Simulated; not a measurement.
# B4O12Fe4, a composed functional +U: a self-consistent calculation at fixed positions

Program: an electronic-structure code (development build), plane waves with its own PAW datasets. The cell is a crystal's, with a point defect. It was generated, and needn't be a real material.

## Input

Lengths are in Å, energies in eV and positions fractional. Keys for the starting density, mixing and convergence are left out.

```yaml
crystal:
  lattice:
    - [4.872685, 2.780562, -5.270576]
    - [-2.416374, 4.286732, 0.08319]
    - [2.0493, 1.317298, 4.859609]
  atoms:
    - { symbol: B, position: [0.245251, 0.48963, 0.996957] }
    - { symbol: O, position: [0.751053, 0.004649, 0.487251] }
    - { symbol: B, position: [0.244736, 0.010909, 0.492022] }
    - { symbol: B, position: [0.752241, 0.504726, 0.992929] }
    - { symbol: Fe, position: [0.000246, 0.992515, 0.00097], spin: 4.0 }
    - { symbol: Fe, position: [0.496919, 0.496546, 0.479363], spin: 4.0 }
    - { symbol: Fe, position: [0.992081, 0.504821, 0.495376], spin: 4.0 }
    - { symbol: Fe, position: [0.494001, 0.002757, 0.982574], spin: 4.0 }
    - { symbol: O, position: [0.391984, 0.348958, 0.137007] }
    - { symbol: O, position: [0.895438, 0.852211, 0.654705] }
    - { symbol: O, position: [0.24912, 0.799329, 0.994751] }
    - { symbol: O, position: [0.750579, 0.297794, 0.520413] }
    - { symbol: O, position: [0.099936, 0.344865, 0.861472] }
    - { symbol: O, position: [0.591974, 0.838067, 0.342811] }
    - { symbol: O, position: [0.101486, 0.145562, 0.338611] }
    - { symbol: O, position: [0.59782, 0.647594, 0.858068] }
    - { symbol: B, position: [0.253266, 0.692538, 0.484888] }
    - { symbol: O, position: [0.748839, 0.203212, 0.002143] }
    - { symbol: O, position: [0.388548, 0.148429, 0.645999] }
    - { symbol: O, position: [0.888937, 0.659952, 0.146225] }
kpoints:
  mp_grid: { grid: [3, 4, 4], shift: [0.5, 0.5, 0.5] }
magnetization:
  spin_polarized: true
scf:
  occupations: { method: fermi_dirac, width: 0.1487 }
hamiltonian:
  pseudopotentials: { kind: paw }
  xc: { exchange: { b88: 0.37, pbe: 0.63 }, correlation: lda }
  hubbard:
    projectors: all-electron-ortho-atomic
    sites: [{ species: Fe, l: d, u_eff: 6.8 }]
basis:
  ecutwfc: 420
```

## Result

- Free energy: -25572.9838 eV per cell, -1278.6492 eV per atom (its zero depends on the PAW datasets)
- Energy extrapolated to zero smearing: -25572.8183 eV per cell
- Valence electrons: 148
- k-points at the start of the run: 24
- Spin: collinear
- Total spin moment of the cell: about 14.1 μB

Electrons near each atom are the smooth valence density's integral over a sphere (radii in Å: B 1.15, O 0.95, Fe 1.40). The spheres may overlap, only waves up to 11 Å⁻¹ are summed, and the values aren't ionic charges. The spin moments are the program's own, from other spheres that don't overlap.

| Atom | Electrons | Spin moment, μB |
|---|---|---|
| B 1 | 5.02 | 0.01 |
| O 2 | 5.81 | -0.03 |
| B 3 | 4.92 | -0.01 |
| B 4 | 4.85 | 0.01 |
| Fe 5 | 15.60 | 3.27 |
| Fe 6 | 15.47 | 3.48 |
| Fe 7 | 15.47 | 3.20 |
| Fe 8 | 15.57 | 3.25 |
| O 9 | 5.94 | 0.03 |
| O 10 | 5.74 | -0.03 |
| O 11 | 5.74 | -0.01 |
| O 12 | 5.66 | -0.03 |
| O 13 | 5.93 | -0.01 |
| O 14 | 5.65 | 0.00 |
| O 15 | 5.91 | -0.06 |
| O 16 | 5.87 | 0.01 |
| B 17 | 2.74 | -0.18 |
| O 18 | 5.75 | -0.12 |
| O 19 | 5.91 | -0.02 |
| O 20 | 5.92 | -0.01 |

Long-wave Fourier components of the smooth valence density, as its integral over the cell times exp(-iG·r), in electrons:

| h k l | d, Å | Re | Im |
|---|---|---|---|
| 1 0 0 | 7.376 | 0.10 | 5.53 |
| 0 0 1 | 5.205 | 2.11 | -1.00 |
| 1 0 -1 | 4.975 | 0.35 | -6.58 |
| 0 1 0 | 4.917 | 4.30 | -2.83 |
| 1 1 0 | 4.099 | -3.26 | 1.38 |
| 1 -1 0 | 4.084 | 4.68 | -0.09 |
| 1 0 1 | 3.775 | -0.29 | -6.80 |
| 2 0 0 | 3.688 | 34.3 | 3.21 |
| 0 1 1 | 3.649 | 32.1 | 5.59 |
| 1 -1 -1 | 3.562 | -2.81 | 1.78 |
| 2 0 -1 | 3.521 | 0.51 | -0.54 |
| 0 1 -1 | 3.504 | 30.0 | 0.72 |
| 1 1 -1 | 3.436 | 2.60 | 0.23 |
| 1 1 1 | 3.041 | 2.52 | -3.44 |

This state isn't known to be the ground state.
